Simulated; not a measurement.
# Yb2S6La2, PBE: a self-consistent calculation at fixed positions

Program: an electronic-structure code (development build), plane waves with its own PAW datasets. The cell matches entry 1532896 of the Crystallography Open Database, at 1.002 times its volume per atom.

## Input

Lengths are in Å, energies in eV and positions fractional. Keys for the starting density, mixing and convergence are left out.

```yaml
crystal:
  lattice:
    - [1.96327397, 6.32042326, 0.0]
    - [1.96327397, -6.32042326, 0.0]
    - [0.0, 0.0, -9.52066291]
  atoms:
    - { symbol: Yb, position: [0.0, 0.0, 0.0], spin: 1.0 }
    - { symbol: Yb, position: [0.0, 0.0, 0.5], spin: 1.0 }
    - { symbol: S, position: [0.3585, 0.6415, 0.9389] }
    - { symbol: S, position: [0.6415, 0.3585, 0.4389] }
    - { symbol: S, position: [0.6415, 0.3585, 0.0611] }
    - { symbol: S, position: [0.3585, 0.6415, 0.5611] }
    - { symbol: S, position: [0.0835, 0.9165, 0.75] }
    - { symbol: S, position: [0.9165, 0.0835, 0.25] }
    - { symbol: La, position: [0.74651, 0.25349, 0.75] }
    - { symbol: La, position: [0.25349, 0.74651, 0.25] }
kpoints:
  mp_grid: { grid: [5, 5, 2], shift: [0.0, 0.0, 0.0] }
magnetization:
  spin_polarized: true
scf:
  occupations: { method: methfessel_paxton, width: 0.026 }
hamiltonian:
  pseudopotentials: { kind: paw }
  xc: pbe
basis:
  ecutwfc: 420
```

## Result

- Free energy: -45521.9061 eV per cell, -4552.1906 eV per atom (its zero depends on the PAW datasets)
- Energy extrapolated to zero smearing: -45521.9063 eV per cell
- Valence electrons: 106
- k-points at the start of the run: 18
- Spin: collinear
- Total spin moment of the cell: about 1.3 μB

Electrons near each atom are the smooth valence density's integral over a sphere (radii in Å: Yb 1.40, S 1.32, La 1.40). The spheres may overlap, only waves up to 11 Å⁻¹ are summed, and the values aren't ionic charges. The spin moments are the program's own, from other spheres that don't overlap.

| Atom | Electrons | Spin moment, μB |
|---|---|---|
| Yb 1 | 22.08 | 0.50 |
| Yb 2 | 22.08 | 0.50 |
| S 3 | 5.35 | 0.04 |
| S 4 | 5.35 | 0.04 |
| S 5 | 5.35 | 0.04 |
| S 6 | 5.35 | 0.04 |
| S 7 | 5.45 | 0.04 |
| S 8 | 5.45 | 0.04 |
| La 9 | 8.15 | 0.01 |
| La 10 | 8.15 | 0.01 |

Long-wave Fourier components of the smooth valence density, as its integral over the cell times exp(-iG·r), in electrons:

| h k l | d, Å | Re | Im |
|---|---|---|---|
| 1 -1 0 | 6.320 | 27.2 | 0.00 |
| 1 -1 1 | 5.266 | 1.97 | 0.00 |
| 1 -1 -1 | 5.266 | -1.97 | 0.00 |
| 0 0 2 | 4.760 | 30.0 | 0.00 |
| 1 -1 2 | 3.803 | 42.1 | 0.00 |
| 1 -1 -2 | 3.803 | 42.1 | 0.00 |
| 0 1 0 | 3.750 | 33.4 | 0.00 |
| 1 0 0 | 3.750 | 33.4 | 0.00 |
| 0 1 1 | 3.489 | 2.67 | 0.00 |
| 0 1 -1 | 3.489 | -2.67 | 0.00 |
| 1 0 1 | 3.489 | -2.67 | 0.00 |
| 1 0 -1 | 3.489 | 2.67 | 0.00 |
| 2 -2 0 | 3.160 | 28.8 | 0.00 |
| 2 -2 1 | 2.999 | 5.53 | 0.00 |

This state isn't known to be the ground state.
